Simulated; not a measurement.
# CdRu, r2SCAN with spin-orbit coupling: a self-consistent calculation at fixed positions

Program: an electronic-structure code (development build), plane waves with its own PAW datasets. The cell is a known structure type with other elements put in, then strained and with its atoms displaced. It was generated, and needn't be a real material.

## Input

Lengths are in Å, energies in eV and positions fractional. Keys for the starting density, mixing and convergence are left out.

```yaml
crystal:
  lattice:
    - [3.341782, 0.009816, 0.005744]
    - [0.009816, 3.32968, -0.002669]
    - [0.005744, -0.002669, 3.330791]
  atoms:
    - { symbol: Cd, position: [0.07877, 0.991497, 0.007694] }
    - { symbol: Ru, position: [0.515076, 0.496476, 0.449677] }
kpoints:
  mp_grid: { grid: [5, 5, 5], shift: [0.0, 0.0, 0.0] }
magnetization:
  noncollinear: true
  spin_orbit: true
scf:
  occupations: { method: fermi_dirac }
hamiltonian:
  pseudopotentials: { kind: paw_fr }
  xc: r2scan
basis:
  ecutwfc: 500
```

## Result

- Free energy: -14142.8260 eV per cell, -7071.4130 eV per atom (its zero depends on the PAW datasets)
- Energy extrapolated to zero smearing: -14142.7721 eV per cell
- Valence electrons: 36
- k-points at the start of the run: 63
- Spin: spinor wavefunctions, with every site's spin moment under 0.01 μB

Electrons near each atom are the smooth valence density's integral over a sphere (radii in Å: Cd 1.40, Ru 1.40). The spheres may overlap, only waves up to 11 Å⁻¹ are summed, and the values aren't ionic charges.

| Atom | Electrons |
|---|---|
| Cd 1 | 18.90 |
| Ru 2 | 14.85 |

Long-wave Fourier components of the smooth valence density, as its integral over the cell times exp(-iG·r), in electrons:

| h k l | d, Å | Re | Im |
|---|---|---|---|
| 1 0 0 | 3.342 | 2.15 | -5.87 |
| 0 0 1 | 3.331 | 4.35 | -4.00 |
| 0 1 0 | 3.330 | 3.82 | 0.54 |
| 1 1 0 | 2.366 | 17.4 | -5.27 |
| 1 0 1 | 2.363 | 16.7 | -4.10 |
| 0 1 -1 | 2.357 | 18.0 | -1.02 |
| 1 0 -1 | 2.355 | 16.7 | -7.71 |
| 0 1 1 | 2.353 | 18.0 | 2.50 |
| 1 -1 0 | 2.352 | 16.7 | -6.60 |
| 1 1 1 | 1.930 | 2.48 | -5.47 |
| 1 1 -1 | 1.927 | 3.09 | -1.31 |
| 1 -1 1 | 1.924 | 1.94 | -6.02 |
| 1 -1 -1 | 1.918 | 2.77 | -1.93 |
| 2 0 0 | 1.671 | 7.94 | -6.73 |

A later search on this cell and these settings reached a lower state, so the state above isn't the ground state.
